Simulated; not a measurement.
# Tm2O8B2, PBE: a self-consistent calculation at fixed positions

Program: an electronic-structure code (development build), plane waves with its own PAW datasets. The cell is a known structure type with other elements put in, then strained and with its atoms displaced. It was generated, and needn't be a real material.

## Input

Lengths are in Å, energies in eV and positions fractional. Keys for the starting density, mixing and convergence are left out.

```yaml
crystal:
  lattice:
    - [-3.336893, 3.336286, 2.914801]
    - [3.33248, -3.32636, 2.898487]
    - [3.376315, 3.365783, -2.903508]
  atoms:
    - { symbol: Tm, position: [0.873466, 0.117667, 0.749844] }
    - { symbol: Tm, position: [0.126268, 0.878765, 0.255725] }
    - { symbol: O, position: [0.627245, 0.19129, 0.4293] }
    - { symbol: O, position: [0.185712, 0.253005, 0.560046] }
    - { symbol: O, position: [0.255983, 0.203394, 0.065083] }
    - { symbol: O, position: [0.202211, 0.635198, 0.939232] }
    - { symbol: O, position: [0.360256, 0.794281, 0.553647] }
    - { symbol: O, position: [0.810074, 0.368184, 0.067006] }
    - { symbol: O, position: [0.734583, 0.79721, 0.927953] }
    - { symbol: O, position: [0.804477, 0.737391, 0.432782] }
    - { symbol: B, position: [0.626435, 0.377344, 0.247713] }
    - { symbol: B, position: [0.368025, 0.620271, 0.748361] }
kpoints:
  mp_grid: { grid: [4, 4, 4], shift: [0.0, 0.0, 0.5] }
magnetization:
  spin_polarized: false
scf:
  occupations: { method: fermi_dirac }
  lower_state_search: "off"
hamiltonian:
  pseudopotentials: { kind: paw }
  xc: pbe
basis:
  ecutwfc: 420
```

## Result

- Free energy: -30675.0772 eV per cell, -2556.2564 eV per atom (its zero depends on the PAW datasets)
- Energy extrapolated to zero smearing: -30674.6249 eV per cell
- Valence electrons: 100
- k-points at the start of the run: 32
- Spin: not polarised

Electrons near each atom are the smooth valence density's integral over a sphere (radii in Å: Tm 1.40, O 0.95, B 1.15). The spheres may overlap, only waves up to 11 Å⁻¹ are summed, and the values aren't ionic charges.

| Atom | Electrons |
|---|---|
| Tm 1 | 21.31 |
| Tm 2 | 21.32 |
| O 3 | 5.63 |
| O 4 | 5.66 |
| O 5 | 5.63 |
| O 6 | 5.64 |
| O 7 | 5.64 |
| O 8 | 5.64 |
| O 9 | 5.64 |
| O 10 | 5.67 |
| B 11 | 3.45 |
| B 12 | 3.47 |

Long-wave Fourier components of the smooth valence density, as its integral over the cell times exp(-iG·r), in electrons:

| h k l | d, Å | Re | Im |
|---|---|---|---|
| 0 0 1 | 4.769 | -0.87 | -0.73 |
| 1 -1 0 | 4.714 | 1.04 | 0.66 |
| 1 0 0 | 4.399 | 23.2 | -0.33 |
| 1 0 -1 | 4.397 | 22.7 | 0.40 |
| 0 1 0 | 4.390 | 23.4 | 0.49 |
| 0 1 -1 | 4.384 | -22.7 | -0.98 |
| 1 -1 -1 | 3.354 | 41.5 | -0.04 |
| 1 -1 1 | 3.351 | -41.3 | 1.78 |
| 1 1 -1 | 2.907 | 0.50 | -0.18 |
| 1 0 1 | 2.677 | -10.7 | 0.56 |
| 0 1 1 | 2.676 | 7.93 | -0.29 |
| 1 0 -2 | 2.675 | -9.80 | -0.98 |
| 0 1 -2 | 2.672 | -9.18 | -1.15 |
| 2 -1 -1 | 2.659 | 10.5 | 0.03 |

This state isn't known to be the ground state.
